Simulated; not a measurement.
# C3F2H3, B3LYP: a self-consistent calculation at fixed positions

Program: an electronic-structure code (development build), plane waves with its own PAW datasets. The system is an isolated atom, molecule or cluster in a periodic box.

## Input

Lengths are in Å, energies in eV and positions fractional. Keys for the starting density, mixing and convergence are left out.

```yaml
crystal:
  lattice:
    - [10.403934, 0.0, 0.0]
    - [0.0, 12.682962, 0.0]
    - [0.0, 0.0, 9.658463]
  atoms:
    - { symbol: C, position: [0.590237827, 0.425275314, 0.4960307] }
    - { symbol: C, position: [0.52906214, 0.497951231, 0.587697032], spin: 1.0 }
    - { symbol: C, position: [0.494558438, 0.609867931, 0.539632205] }
    - { symbol: F, position: [0.621684021, 0.333745715, 0.542370328] }
    - { symbol: H, position: [0.600816311, 0.453916969, 0.400799169] }
    - { symbol: H, position: [0.574704684, 0.666254285, 0.564260828] }
    - { symbol: H, position: [0.484443007, 0.605552113, 0.425119229] }
    - { symbol: F, position: [0.378315979, 0.629785857, 0.599200831] }
kpoints:
  mp_grid: { grid: [1, 1, 1], shift: [0, 0, 0] }
magnetization:
  spin_polarized: true
scf:
  occupations: { method: fermi_dirac }
hamiltonian:
  pseudopotentials: { kind: paw }
  xc: b3lyp
basis:
  ecutwfc: 420
```

## Result

- Free energy: -2421.3524 eV per cell, -302.6690 eV per atom (its zero depends on the PAW datasets)
- Valence electrons: 29
- k-points at the start of the run: 1
- Spin: collinear
- Total spin moment of the cell: about 1.0 μB

Electrons near each atom are the smooth valence density's integral over a sphere (radii in Å: C 1.06, F 0.96, H 0.66). The spheres may overlap, only waves up to 11 Å⁻¹ are summed, and the values aren't ionic charges. The spin moments are the program's own, from other spheres that don't overlap.

| Atom | Electrons | Spin moment, μB |
|---|---|---|
| C 1 | 5.08 | -0.01 |
| C 2 | 4.02 | 0.35 |
| C 3 | 4.82 | 0.01 |
| F 4 | 6.91 | -0.01 |
| H 5 | 1.00 | 0.01 |
| H 6 | 0.85 | 0.00 |
| H 7 | 0.86 | 0.02 |
| F 8 | 6.85 | 0.00 |

Long-wave Fourier components of the smooth valence density, as its integral over the cell times exp(-iG·r), in electrons:

| h k l | d, Å | Re | Im |
|---|---|---|---|
| 0 1 0 | 12.683 | -20.6 | 0.83 |
| 1 0 0 | 10.404 | -23.1 | 3.35 |
| 0 0 1 | 9.659 | -25.2 | 8.17 |
| 1 1 0 | 8.044 | 25.1 | -3.27 |
| 1 -1 0 | 8.044 | 8.43 | -0.79 |
| 0 1 1 | 7.684 | 15.7 | -5.49 |
| 0 1 -1 | 7.684 | 20.0 | 5.67 |
| 1 0 1 | 7.079 | 21.5 | -10.0 |
| 1 0 -1 | 7.079 | 18.8 | 2.62 |
| 0 2 0 | 6.341 | 3.03 | -2.54 |
| 1 1 1 | 6.181 | -21.4 | 10.0 |
| 1 1 -1 | 6.181 | -22.4 | -4.46 |
| 1 -1 1 | 6.181 | -9.99 | 3.34 |
| 1 -1 -1 | 6.181 | -4.46 | 0.08 |

This state isn't known to be the ground state.
